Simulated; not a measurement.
# Se4HgIn2, a composed functional: a self-consistent calculation at fixed positions

Program: an electronic-structure code (development build), plane waves with its own PAW datasets. The cell is strained, with displaced atoms. It was generated, and needn't be a real material.

## Input

Lengths are in Å, energies in eV and positions fractional. Keys for the starting density, mixing and convergence are left out.

```yaml
crystal:
  lattice:
    - [0.272462, 5.717899, 0.157561]
    - [5.601079, 0.272462, 0.005875]
    - [2.930757, 2.833902, -5.725108]
  atoms:
    - { symbol: Se, position: [0.368968, 0.384036, 0.707875] }
    - { symbol: Se, position: [0.557933, 0.048886, 0.295461] }
    - { symbol: Se, position: [0.846183, 0.852791, 0.722034] }
    - { symbol: Se, position: [0.167515, 0.601016, 0.223413] }
    - { symbol: Hg, position: [0.034369, 0.996275, 0.051989] }
    - { symbol: In, position: [0.719606, 0.250171, 0.492651] }
    - { symbol: In, position: [0.515204, 0.520667, 0.974642] }
kpoints:
  mp_grid: { grid: [2, 3, 2], shift: [0, 0, 0] }
magnetization:
  spin_polarized: false
scf:
  occupations: { method: gaussian, width: 0.0218 }
hamiltonian:
  pseudopotentials: { kind: paw }
  xc:
    exchange: pbe
    correlation: pbe
    exx: { coeff: 0.307, omega: 0.322 }
basis:
  ecutwfc: 420
```

## Result

The hybrid ran on the mesh above. Its free energy and density were then corrected to a 4×4×3 mesh, by adding the change that a PBE run showed between the two meshes.

- Free energy: -46906.4659 eV per cell, -6700.9237 eV per atom (its zero depends on the PAW datasets)
- Valence electrons: 110
- k-points at the start of the run: 8
- Spin: not polarised

Electrons near each atom are the smooth valence density's integral over a sphere (radii in Å: Se 1.40, Hg 1.40, In 1.40). The spheres may overlap, only waves up to 11 Å⁻¹ are summed, and the values aren't ionic charges.

| Atom | Electrons |
|---|---|
| Se 1 | 15.26 |
| Se 2 | 15.03 |
| Se 3 | 15.32 |
| Se 4 | 15.53 |
| Hg 5 | 18.78 |
| In 6 | 11.74 |
| In 7 | 11.81 |

Long-wave Fourier components of the smooth valence density, as the integral over the cell of the density times exp(-iG·r), in electrons:

| h k l | d, Å | Re | Im |
|---|---|---|---|
| 0 0 1 | 5.800 | 8.38 | -4.17 |
| 1 0 0 | 5.225 | -3.64 | 1.75 |
| 0 1 1 | 5.034 | 2.83 | 4.57 |
| 0 1 0 | 5.026 | 6.49 | -2.63 |
| 1 0 1 | 5.002 | 3.64 | -17.5 |
| 1 1 1 | 4.191 | 13.1 | -11.8 |
| 1 -1 0 | 3.807 | 15.4 | 2.58 |
| 1 1 0 | 3.462 | 18.6 | 39.7 |
| 1 1 2 | 3.336 | 44.1 | -48.7 |
| 1 0 -1 | 3.284 | 18.7 | -10.2 |
| 1 -1 -1 | 3.240 | 21.8 | -42.0 |
| 0 1 2 | 3.181 | 7.30 | -11.6 |
| 0 1 -1 | 3.176 | -0.03 | 19.7 |
| 1 -1 1 | 3.128 | 26.3 | 39.3 |

This state isn't known to be the ground state.
